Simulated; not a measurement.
# Br6TeK2, r2SCAN: a self-consistent calculation at fixed positions

Program: an electronic-structure code (development build), plane waves with its own PAW datasets. The cell is strained, with displaced atoms. It was generated, and needn't be a real material.

## Input

Lengths are in Å, energies in eV and positions fractional. Keys for the starting density, mixing and convergence are left out.

```yaml
crystal:
  lattice:
    - [0.041529, 5.331748, 5.550165]
    - [5.250406, 0.167672, 5.424022]
    - [5.393471, 5.34867, 0.024607]
  atoms:
    - { symbol: Br, position: [0.758719, 0.230996, 0.258527] }
    - { symbol: Br, position: [0.216447, 0.768155, 0.263731] }
    - { symbol: Br, position: [0.248969, 0.728874, 0.752108] }
    - { symbol: Br, position: [0.737574, 0.240134, 0.769567] }
    - { symbol: Br, position: [0.234474, 0.270294, 0.742894] }
    - { symbol: Br, position: [0.761355, 0.771131, 0.226516] }
    - { symbol: Te, position: [0.029151, 0.982187, 0.007211] }
    - { symbol: K, position: [0.232737, 0.251647, 0.249939] }
    - { symbol: K, position: [0.778251, 0.752997, 0.72466] }
kpoints:
  mp_grid: { grid: [3, 3, 3], shift: [0.0, 0.0, 0.0] }
magnetization:
  spin_polarized: false
scf:
  occupations: { method: fermi_dirac }
  lower_state_search: "off"
hamiltonian:
  pseudopotentials: { kind: paw }
  xc: r2scan
basis:
  ecutwfc: 500
```

## Result

- Free energy: -26846.2800 eV per cell, -2982.9200 eV per atom (its zero depends on the PAW datasets)
- Energy extrapolated to zero smearing: -26846.2800 eV per cell
- Valence electrons: 76
- k-points at the start of the run: 14
- Spin: not polarised

Electrons near each atom are the smooth valence density's integral over a sphere (radii in Å: Br 1.40, Te 1.40, K 1.40). The spheres may overlap, only waves up to 11 Å⁻¹ are summed, and the values aren't ionic charges.

| Atom | Electrons |
|---|---|
| Br 1 | 6.10 |
| Br 2 | 6.24 |
| Br 3 | 6.08 |
| Br 4 | 6.09 |
| Br 5 | 6.08 |
| Br 6 | 6.10 |
| Te 7 | 14.00 |
| K 8 | 7.77 |
| K 9 | 7.78 |

Long-wave Fourier components of the smooth valence density, as its integral over the cell times exp(-iG·r), in electrons:

| h k l | d, Å | Re | Im |
|---|---|---|---|
| 1 1 1 | 6.260 | 12.2 | -1.47 |
| 0 0 1 | 6.221 | 12.9 | -0.47 |
| 1 0 0 | 6.188 | 17.5 | -2.22 |
| 0 1 0 | 5.999 | 14.3 | 1.27 |
| 1 1 0 | 5.472 | 9.67 | 3.43 |
| 0 1 1 | 5.298 | 9.30 | -2.80 |
| 1 0 1 | 5.252 | 9.01 | -3.42 |
| 2 1 1 | 3.845 | 14.1 | -4.19 |
| 1 0 -1 | 3.844 | 14.1 | -0.29 |
| 1 1 2 | 3.798 | 14.4 | 0.62 |
| 1 2 1 | 3.770 | 14.8 | -0.30 |
| 0 1 -1 | 3.736 | 14.5 | 2.97 |
| 1 -1 0 | 3.666 | 14.1 | -2.40 |
| 2 1 0 | 3.311 | 6.08 | -1.99 |

This state isn't known to be the ground state.
